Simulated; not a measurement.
# CdH6, CAM-B3LYP: a self-consistent calculation at fixed positions

Program: an electronic-structure code (development build), plane waves with its own PAW datasets. The system is an isolated atom, molecule or cluster in a periodic box.

## Input

Lengths are in Å, energies in eV and positions fractional. Keys for the starting density, mixing and convergence are left out.

```yaml
crystal:
  lattice:
    - [11.911523, 0.0, 0.0]
    - [0.0, 11.911523, 0.0]
    - [0.0, 0.0, 11.911523]
  atoms:
    - { symbol: Cd, position: [0.5, 0.5, 0.5] }
    - { symbol: H, position: [0.637052698, 0.5, 0.5] }
    - { symbol: H, position: [0.5, 0.637052698, 0.5] }
    - { symbol: H, position: [0.362947302, 0.5, 0.5] }
    - { symbol: H, position: [0.5, 0.362947302, 0.5] }
    - { symbol: H, position: [0.5, 0.5, 0.637052698] }
    - { symbol: H, position: [0.5, 0.5, 0.362947302] }
kpoints:
  mp_grid: { grid: [1, 1, 1], shift: [0, 0, 0] }
magnetization:
  spin_polarized: false
scf:
  occupations: { method: fermi_dirac }
hamiltonian:
  pseudopotentials: { kind: paw }
  xc: cam_b3lyp
basis:
  ecutwfc: 420
```

## Result

- Free energy: -8362.4620 eV per cell, -1194.6374 eV per atom (its zero depends on the PAW datasets)
- Valence electrons: 26
- k-points at the start of the run: 1
- Spin: not polarised

Electrons near each atom are the smooth valence density's integral over a sphere (radii in Å: Cd 1.40, H 0.66). The spheres may overlap, only waves up to 11 Å⁻¹ are summed, and the values aren't ionic charges.

| Atom | Electrons |
|---|---|
| Cd 1 | 19.70 |
| H 2 | 0.61 |
| H 3 | 0.61 |
| H 4 | 0.61 |
| H 5 | 0.61 |
| H 6 | 0.61 |
| H 7 | 0.61 |

Long-wave Fourier components of the smooth valence density, as its integral over the cell times exp(-iG·r), in electrons:

| h k l | d, Å | Re | Im |
|---|---|---|---|
| 0 0 1 | 11.912 | -24.5 | 0.00 |
| 0 1 0 | 11.912 | -24.5 | 0.00 |
| 1 0 0 | 11.912 | -24.5 | 0.00 |
| 0 1 1 | 8.423 | 23.2 | 0.00 |
| 0 1 -1 | 8.423 | 23.2 | 0.00 |
| 1 0 1 | 8.423 | 23.2 | 0.00 |
| 1 0 -1 | 8.423 | 23.2 | 0.00 |
| 1 1 0 | 8.423 | 23.2 | 0.00 |
| 1 -1 0 | 8.423 | 23.2 | 0.00 |
| 1 1 1 | 6.877 | -21.9 | 0.00 |
| 1 1 -1 | 6.877 | -21.9 | 0.00 |
| 1 -1 1 | 6.877 | -21.9 | 0.00 |
| 1 -1 -1 | 6.877 | -21.9 | 0.00 |
| 0 0 2 | 5.956 | 21.0 | 0.00 |

This state isn't known to be the ground state.
